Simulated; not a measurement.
# O8Yb2P2Cd2Te2, PBE: a self-consistent calculation at fixed positions

Program: an electronic-structure code (development build), plane waves with its own PAW datasets. The cell is a stack of two films. It was generated, and needn't be a real material.

## Input

Lengths are in Å, energies in eV and positions fractional. Keys for the starting density, mixing and convergence are left out.

```yaml
crystal:
  lattice:
    - [5.26263, -0.01541, 0.002672]
    - [-2.455325, -4.65093, -0.00813]
    - [0.006448, 0.018806, 12.774708]
  atoms:
    - { symbol: O, position: [0.262932, 0.193648, 0.132467] }
    - { symbol: O, position: [0.785216, 0.207581, 0.205235] }
    - { symbol: O, position: [0.962975, 0.526186, 0.441355] }
    - { symbol: O, position: [0.985256, 0.015419, 0.379472] }
    - { symbol: O, position: [0.631442, 0.697765, 0.202145] }
    - { symbol: O, position: [0.452714, 0.389517, 0.44578] }
    - { symbol: O, position: [0.454872, 0.894046, 0.384372] }
    - { symbol: O, position: [0.148206, 0.697196, 0.141199] }
    - { symbol: Yb, position: [0.702096, 0.446007, 0.051851] }
    - { symbol: Yb, position: [0.215553, 0.437163, 0.291811] }
    - { symbol: P, position: [0.720482, 0.962798, 0.288937] }
    - { symbol: P, position: [0.200568, 0.94823, 0.043823] }
    - { symbol: Cd, position: [0.149855, 0.243528, 0.562601] }
    - { symbol: Cd, position: [0.450608, 0.885785, 0.808026] }
    - { symbol: Te, position: [0.80559, 0.57176, 0.690188] }
    - { symbol: Te, position: [0.148482, 0.224529, 0.927388] }
kpoints:
  mp_grid: { grid: [4, 4, 2], shift: [0.5, 0.0, 0.0] }
magnetization:
  spin_polarized: false
scf:
  occupations: { method: fermi_dirac }
  lower_state_search: "off"
hamiltonian:
  pseudopotentials: { kind: paw }
  xc: pbe
basis:
  ecutwfc: 420
```

## Result

- Free energy: -64103.3273 eV per cell, -4006.4580 eV per atom (its zero depends on the PAW datasets)
- Energy extrapolated to zero smearing: -64103.0197 eV per cell
- Valence electrons: 178
- k-points at the start of the run: 16
- Spin: not polarised

Electrons near each atom are the smooth valence density's integral over a sphere (radii in Å: O 0.95, Yb 1.40, P 1.39, Cd 1.40, Te 1.40). The spheres may overlap, only waves up to 11 Å⁻¹ are summed, and the values aren't ionic charges.

| Atom | Electrons |
|---|---|
| O 1 | 5.78 |
| O 2 | 5.83 |
| O 3 | 5.23 |
| O 4 | 5.61 |
| O 5 | 5.76 |
| O 6 | 5.37 |
| O 7 | 5.52 |
| O 8 | 5.63 |
| Yb 9 | 22.06 |
| Yb 10 | 22.08 |
| P 11 | 7.38 |
| P 12 | 6.29 |
| Cd 13 | 18.54 |
| Cd 14 | 18.48 |
| Te 15 | 13.89 |
| Te 16 | 14.30 |

Long-wave Fourier components of the smooth valence density, as its integral over the cell times exp(-iG·r), in electrons:

| h k l | d, Å | Re | Im |
|---|---|---|---|
| 0 0 1 | 12.775 | 7.74 | -21.5 |
| 0 0 2 | 6.387 | -5.50 | -0.42 |
| 1 0 0 | 4.661 | 4.93 | -19.0 |
| 0 1 0 | 4.658 | -27.3 | -24.8 |
| 1 -1 0 | 4.502 | 13.7 | 8.11 |
| 0 1 -1 | 4.380 | 11.3 | -16.6 |
| 1 0 -1 | 4.379 | -7.65 | 19.7 |
| 1 0 1 | 4.378 | -20.3 | 8.01 |
| 0 1 1 | 4.372 | -10.2 | 22.1 |
| 0 0 3 | 4.258 | 5.26 | -4.81 |
| 1 -1 1 | 4.249 | 5.21 | -28.8 |
| 1 -1 -1 | 4.242 | -25.5 | -16.8 |
| 0 1 -2 | 3.769 | 2.25 | -49.6 |
| 1 0 -2 | 3.766 | -10.3 | 10.1 |

This state isn't known to be the ground state.
